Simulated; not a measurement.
# Si2Mo10B4, PBE: a self-consistent calculation at fixed positions

Program: an electronic-structure code (development build), plane waves with its own PAW datasets. The cell is a slab in vacuum. It was generated, and needn't be a real material.

## Input

Lengths are in Å, energies in eV and positions fractional. Keys for the starting density, mixing and convergence are left out.

```yaml
crystal:
  lattice:
    - [6.121286, 0.0, 0.0]
    - [-0.000775, -6.128197, 0.0]
    - [0.0, 0.0, 15.699941]
  atoms:
    - { symbol: Si, position: [0.4392, 0.435806, 0.132834] }
    - { symbol: Si, position: [0.909667, 0.928993, 0.13419] }
    - { symbol: Mo, position: [0.634056, 0.085775, 0.210267] }
    - { symbol: Mo, position: [0.767214, 0.613603, 0.203903] }
    - { symbol: Mo, position: [0.32323, 0.74282, 0.208229] }
    - { symbol: Mo, position: [0.113971, 0.253609, 0.200528] }
    - { symbol: Mo, position: [0.619456, 0.784945, 0.069872] }
    - { symbol: Mo, position: [0.79603, 0.234383, 0.056157] }
    - { symbol: Mo, position: [0.289684, 0.086755, 0.046416] }
    - { symbol: Mo, position: [0.066345, 0.584498, 0.042319] }
    - { symbol: Mo, position: [0.448242, 0.412936, 0.310807] }
    - { symbol: Mo, position: [0.873516, 0.907328, 0.315826] }
    - { symbol: B, position: [0.773867, 0.320384, 0.320586] }
    - { symbol: B, position: [0.508488, 0.764036, 0.305845] }
    - { symbol: B, position: [0.039323, 0.595242, 0.297701] }
    - { symbol: B, position: [0.279728, 0.096217, 0.306838] }
kpoints:
  mp_grid: { grid: [3, 3, 1], shift: [0.5, 0.5, 0.0] }
magnetization:
  spin_polarized: false
scf:
  occupations: { method: fermi_dirac }
  lower_state_search: "off"
hamiltonian:
  pseudopotentials: { kind: paw }
  xc: pbe
basis:
  ecutwfc: 420
```

## Result

- Free energy: -51438.4919 eV per cell, -3214.9057 eV per atom (its zero depends on the PAW datasets)
- Energy extrapolated to zero smearing: -51438.1909 eV per cell
- Valence electrons: 160
- k-points at the start of the run: 5
- Spin: not polarised

Electrons near each atom are the smooth valence density's integral over a sphere (radii in Å: Si 1.40, Mo 1.40, B 1.15). The spheres may overlap, only waves up to 11 Å⁻¹ are summed, and the values aren't ionic charges.

| Atom | Electrons |
|---|---|
| Si 1 | 3.91 |
| Si 2 | 4.50 |
| Mo 3 | 12.96 |
| Mo 4 | 13.04 |
| Mo 5 | 13.06 |
| Mo 6 | 12.66 |
| Mo 7 | 12.85 |
| Mo 8 | 12.55 |
| Mo 9 | 12.32 |
| Mo 10 | 12.30 |
| Mo 11 | 12.91 |
| Mo 12 | 12.70 |
| B 13 | 2.62 |
| B 14 | 3.08 |
| B 15 | 2.68 |
| B 16 | 2.61 |

Long-wave Fourier components of the smooth valence density, as its integral over the cell times exp(-iG·r), in electrons:

| h k l | d, Å | Re | Im |
|---|---|---|---|
| 0 0 1 | 15.700 | 56.8 | -112 |
| 0 0 2 | 7.850 | -30.3 | -39.8 |
| 0 1 0 | 6.128 | 2.95 | 2.01 |
| 1 0 0 | 6.121 | -3.79 | 10.3 |
| 0 1 1 | 5.709 | 6.01 | -1.61 |
| 0 1 -1 | 5.709 | 0.04 | 0.51 |
| 1 0 1 | 5.703 | 12.5 | 7.73 |
| 1 0 -1 | 5.703 | -5.37 | -5.44 |
| 0 0 3 | 5.233 | 14.6 | 2.13 |
| 0 1 2 | 4.830 | 3.49 | -6.32 |
| 0 1 -2 | 4.830 | 1.36 | -0.94 |
| 1 0 2 | 4.827 | 11.1 | -4.61 |
| 1 0 -2 | 4.827 | 6.60 | -3.40 |
| 1 -1 0 | 4.331 | 3.31 | 8.39 |

This state isn't known to be the ground state.
